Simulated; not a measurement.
# Ge2Rh2TbTe4H2Mg2, PBE: a self-consistent calculation at fixed positions

Program: an electronic-structure code (development build), plane waves with its own PAW datasets. The cell is a stack of two films. It was generated, and needn't be a real material.

## Input

Lengths are in Å, energies in eV and positions fractional. Keys for the starting density, mixing and convergence are left out.

```yaml
crystal:
  lattice:
    - [5.268719, 0.039307, -0.011993]
    - [1.862048, -3.98918, 0.001484]
    - [-0.027006, -0.017397, 11.918652]
  atoms:
    - { symbol: Ge, position: [0.874432, 0.576517, 0.166911] }
    - { symbol: Ge, position: [0.45938, 0.785056, 0.247155] }
    - { symbol: Rh, position: [0.229233, 0.394221, 0.286621] }
    - { symbol: Rh, position: [0.094458, 0.961962, 0.122987] }
    - { symbol: Tb, position: [0.518149, 0.259664, 0.03842] }
    - { symbol: Te, position: [0.55171, 0.8298, 0.470037] }
    - { symbol: Te, position: [0.889549, 0.17065, 0.77984] }
    - { symbol: Te, position: [0.218876, 0.499334, 0.625926] }
    - { symbol: Te, position: [0.547283, 0.833127, 0.933881] }
    - { symbol: H, position: [0.214132, 0.509392, 0.392881] }
    - { symbol: H, position: [0.556453, 0.825486, 0.700498] }
    - { symbol: Mg, position: [0.889205, 0.159537, 0.547719] }
    - { symbol: Mg, position: [0.22429, 0.493103, 0.856856] }
kpoints:
  mp_grid: { grid: [4, 5, 2], shift: [0.5, 0.0, 0.0] }
magnetization:
  spin_polarized: false
scf:
  occupations: { method: fermi_dirac }
  lower_state_search: "off"
hamiltonian:
  pseudopotentials: { kind: paw }
  xc: pbe
basis:
  ecutwfc: 420
```

## Result

- Free energy: -63128.1606 eV per cell, -4856.0124 eV per atom (its zero depends on the PAW datasets)
- Energy extrapolated to zero smearing: -63127.7251 eV per cell
- Valence electrons: 167
- k-points at the start of the run: 20
- Spin: not polarised

Electrons near each atom are the smooth valence density's integral over a sphere (radii in Å: Ge 1.40, Rh 1.40, Tb 1.40, Te 1.40, H 0.66, Mg 1.40). The spheres may overlap, only waves up to 11 Å⁻¹ are summed, and the values aren't ionic charges.

| Atom | Electrons |
|---|---|
| Ge 1 | 13.56 |
| Ge 2 | 13.47 |
| Rh 3 | 16.76 |
| Rh 4 | 16.40 |
| Tb 5 | 17.57 |
| Te 6 | 14.06 |
| Te 7 | 14.12 |
| Te 8 | 14.11 |
| Te 9 | 14.63 |
| H 10 | 0.90 |
| H 11 | 0.52 |
| Mg 12 | 8.96 |
| Mg 13 | 9.15 |

Long-wave Fourier components of the smooth valence density, as its integral over the cell times exp(-iG·r), in electrons:

| h k l | d, Å | Re | Im |
|---|---|---|---|
| 0 0 1 | 11.918 | 19.5 | -17.2 |
| 0 0 2 | 5.959 | -3.57 | -16.8 |
| 1 0 0 | 4.791 | -9.50 | -14.7 |
| 1 0 -1 | 4.453 | 2.65 | -5.24 |
| 1 0 1 | 4.437 | -16.8 | 11.3 |
| 0 1 0 | 4.003 | -4.58 | 0.74 |
| 1 1 0 | 3.998 | -8.15 | 0.99 |
| 0 0 3 | 3.973 | -16.5 | 13.8 |
| 0 1 1 | 3.798 | 21.4 | -1.64 |
| 1 1 -1 | 3.792 | 15.2 | -11.3 |
| 0 1 -1 | 3.791 | -9.43 | -5.27 |
| 1 1 1 | 3.788 | -7.30 | 20.3 |
| 1 0 -2 | 3.744 | -26.0 | 37.5 |
| 1 0 2 | 3.724 | -26.3 | -6.35 |

This state isn't known to be the ground state.
